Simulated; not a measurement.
# Se6Cl2Cu2Bi4, r2SCAN: a self-consistent calculation at fixed positions

Program: an electronic-structure code (development build), plane waves with its own PAW datasets. The cell is a known structure type with other elements put in, at an estimated volume. It was generated, and needn't be a real material.

## Input

Lengths are in Å, energies in eV and positions fractional. Keys for the starting density, mixing and convergence are left out.

```yaml
crystal:
  lattice:
    - [7.923002, 0.0, 0.0]
    - [0.0, 4.080538, 0.0]
    - [-2.708485, 0.0, 10.727421]
  atoms:
    - { symbol: Se, position: [0.04734, 0.25, 0.1522] }
    - { symbol: Se, position: [0.95266, 0.75, 0.8478] }
    - { symbol: Se, position: [0.20156, 0.25, 0.66381] }
    - { symbol: Se, position: [0.79844, 0.75, 0.33619] }
    - { symbol: Cl, position: [0.5955, 0.25, 0.8998] }
    - { symbol: Cl, position: [0.4045, 0.75, 0.1002] }
    - { symbol: Cu, position: [0.04709, 0.25, 0.41366] }
    - { symbol: Cu, position: [0.95291, 0.75, 0.58634] }
    - { symbol: Se, position: [0.69322, 0.25, 0.587] }
    - { symbol: Se, position: [0.30678, 0.75, 0.413] }
    - { symbol: Bi, position: [0.53023, 0.25, 0.3434] }
    - { symbol: Bi, position: [0.46977, 0.75, 0.6566] }
    - { symbol: Bi, position: [0.18924, 0.25, 0.93262] }
    - { symbol: Bi, position: [0.81076, 0.75, 0.06738] }
kpoints:
  mp_grid: { grid: [3, 5, 2], shift: [0.0, 0.0, 0.5] }
magnetization:
  spin_polarized: false
scf:
  occupations: { method: fermi_dirac }
  lower_state_search: "off"
hamiltonian:
  pseudopotentials: { kind: paw }
  xc: r2scan
basis:
  ecutwfc: 500
```

## Result

- Free energy: -97948.5122 eV per cell, -6996.3223 eV per atom (its zero depends on the PAW datasets)
- Energy extrapolated to zero smearing: -97948.5083 eV per cell
- Valence electrons: 208
- k-points at the start of the run: 9
- Spin: not polarised

Electrons near each atom are the smooth valence density's integral over a sphere (radii in Å: Se 1.40, Cl 1.28, Cu 1.40, Bi 1.40). The spheres may overlap, only waves up to 11 Å⁻¹ are summed, and the values aren't ionic charges.

| Atom | Electrons |
|---|---|
| Se 1 | 15.02 |
| Se 2 | 15.02 |
| Se 3 | 14.98 |
| Se 4 | 14.98 |
| Cl 5 | 6.21 |
| Cl 6 | 6.21 |
| Cu 7 | 18.06 |
| Cu 8 | 18.06 |
| Se 9 | 15.03 |
| Se 10 | 15.03 |
| Bi 11 | 12.64 |
| Bi 12 | 12.64 |
| Bi 13 | 12.61 |
| Bi 14 | 12.61 |

Long-wave Fourier components of the smooth valence density, as its integral over the cell times exp(-iG·r), in electrons:

| h k l | d, Å | Re | Im |
|---|---|---|---|
| 0 0 1 | 10.727 | -35.5 | 0.00 |
| 1 0 0 | 7.682 | 35.1 | 0.00 |
| 1 0 -1 | 7.126 | -1.36 | 0.00 |
| 1 0 1 | 5.628 | 11.0 | 0.00 |
| 0 0 2 | 5.364 | 16.5 | 0.00 |
| 1 0 -2 | 5.011 | 2.87 | 0.00 |
| 1 0 2 | 3.966 | 14.9 | 0.00 |
| 2 0 -1 | 3.935 | -9.16 | 0.00 |
| 2 0 0 | 3.841 | 15.3 | 0.00 |
| 0 1 1 | 3.814 | -5.19 | 0.00 |
| 0 1 -1 | 3.814 | 5.19 | 0.00 |
| 1 1 0 | 3.604 | -25.4 | 0.00 |
| 1 -1 0 | 3.604 | 25.4 | 0.00 |
| 1 0 -3 | 3.596 | -7.38 | 0.00 |

This state isn't known to be the ground state.
